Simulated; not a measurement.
# Nd3PbCs, PBE: a self-consistent calculation at fixed positions

Program: an electronic-structure code (development build), plane waves with its own PAW datasets. The cell is disordered. It was generated, and needn't be a real material.

## Input

Lengths are in Å, energies in eV and positions fractional. Keys for the starting density, mixing and convergence are left out.

```yaml
crystal:
  lattice:
    - [5.877527, -0.863793, -0.835767]
    - [0.090125, 5.588866, 1.116901]
    - [-0.975589, 0.18535, 6.812511]
  atoms:
    - { symbol: Nd, position: [0.507486, 0.342853, 0.925386] }
    - { symbol: Nd, position: [0.084915, 0.952632, 0.664226] }
    - { symbol: Nd, position: [0.033076, 0.081892, 0.139057] }
    - { symbol: Pb, position: [0.923988, 0.419113, 0.707193] }
    - { symbol: Cs, position: [0.4394, 0.609771, 0.354682] }
kpoints:
  mp_grid: { grid: [3, 3, 3], shift: [0.5, 0.0, 0.5] }
magnetization:
  spin_polarized: false
scf:
  occupations: { method: fermi_dirac }
  lower_state_search: "off"
hamiltonian:
  pseudopotentials: { kind: paw }
  xc: pbe
basis:
  ecutwfc: 420
```

## Result

- Free energy: -39562.4651 eV per cell, -7912.4930 eV per atom (its zero depends on the PAW datasets)
- Energy extrapolated to zero smearing: -39561.4451 eV per cell
- Valence electrons: 65
- k-points at the start of the run: 14
- Spin: not polarised

Electrons near each atom are the smooth valence density's integral over a sphere (radii in Å: Nd 1.40, Pb 1.40, Cs 1.40). The spheres may overlap, only waves up to 11 Å⁻¹ are summed, and the values aren't ionic charges.

| Atom | Electrons |
|---|---|
| Nd 1 | 11.55 |
| Nd 2 | 11.58 |
| Nd 3 | 11.58 |
| Pb 4 | 12.24 |
| Cs 5 | 6.71 |

Long-wave Fourier components of the smooth valence density, as its integral over the cell times exp(-iG·r), in electrons:

| h k l | d, Å | Re | Im |
|---|---|---|---|
| 0 0 1 | 6.494 | 4.41 | 12.6 |
| 1 0 0 | 5.731 | 13.6 | -4.33 |
| 0 1 0 | 5.536 | -0.98 | -12.8 |
| 1 0 -1 | 4.976 | -2.56 | -7.36 |
| 0 1 1 | 4.659 | 6.24 | -19.2 |
| 1 -1 -1 | 4.205 | -6.74 | 6.26 |
| 1 -1 0 | 4.192 | 11.7 | -7.16 |
| 0 1 -1 | 3.875 | -3.75 | -4.78 |
| 1 0 1 | 3.837 | -8.93 | 8.62 |
| 1 1 0 | 3.800 | 18.2 | -9.87 |
| 1 1 -1 | 3.343 | 1.94 | 8.80 |
| 0 0 2 | 3.247 | -8.08 | -8.14 |
| 1 1 1 | 3.220 | 3.66 | 2.10 |
| 1 0 -2 | 3.199 | -11.7 | 23.6 |

This state isn't known to be the ground state.
